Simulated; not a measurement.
# HgH, r2SCAN: a self-consistent calculation at fixed positions

Program: an electronic-structure code (development build), plane waves with its own PAW datasets. The cell is a known structure type with other elements put in, then strained and with its atoms displaced. It was generated, and needn't be a real material.

## Input

Lengths are in Å, energies in eV and positions fractional. Keys for the starting density, mixing and convergence are left out.

```yaml
crystal:
  lattice:
    - [0.016885, 2.641536, 2.712527]
    - [2.609992, 0.053953, 2.675459]
    - [2.613697, 2.608173, 0.050248]
  atoms:
    - { symbol: Hg, position: [0.992317, 0.984649, 0.976207] }
    - { symbol: H, position: [0.538319, 0.520422, 0.439075] }
kpoints:
  mp_grid: { grid: [6, 6, 6], shift: [0.0, 0.0, 0.0] }
magnetization:
  spin_polarized: false
scf:
  occupations: { method: tetrahedron }
  lower_state_search: "off"
hamiltonian:
  pseudopotentials: { kind: paw }
  xc: r2scan
basis:
  ecutwfc: 500
```

## Result

- Free energy: -13842.1633 eV per cell, -6921.0817 eV per atom (its zero depends on the PAW datasets)
- Valence electrons: 21
- k-points at the start of the run: 112
- Spin: not polarised

Electrons near each atom are the smooth valence density's integral over a sphere (radii in Å: Hg 1.40, H 0.66). The spheres may overlap, only waves up to 11 Å⁻¹ are summed, and the values aren't ionic charges.

| Atom | Electrons |
|---|---|
| Hg 1 | 18.43 |
| H 2 | 0.49 |

Long-wave Fourier components of the smooth valence density, as its integral over the cell times exp(-iG·r), in electrons:

| h k l | d, Å | Re | Im |
|---|---|---|---|
| 1 1 1 | 3.075 | 11.6 | 3.70 |
| 1 0 0 | 3.048 | 12.0 | 0.77 |
| 0 0 1 | 2.998 | 11.8 | 1.63 |
| 0 1 0 | 2.992 | 11.8 | 1.29 |
| 1 1 0 | 2.668 | 11.7 | 1.41 |
| 0 1 1 | 2.603 | 11.2 | 2.82 |
| 1 0 1 | 2.597 | 11.3 | 2.23 |
| 2 1 1 | 1.892 | 7.02 | 2.32 |
| 1 2 1 | 1.868 | 6.74 | 2.62 |
| 1 0 -1 | 1.859 | 7.12 | -0.88 |
| 1 1 2 | 1.846 | 6.43 | 3.04 |
| 1 -1 0 | 1.831 | 7.01 | -0.36 |
| 0 1 -1 | 1.831 | 6.96 | -0.50 |
| 2 2 1 | 1.619 | 4.53 | 2.30 |

This state isn't known to be the ground state.
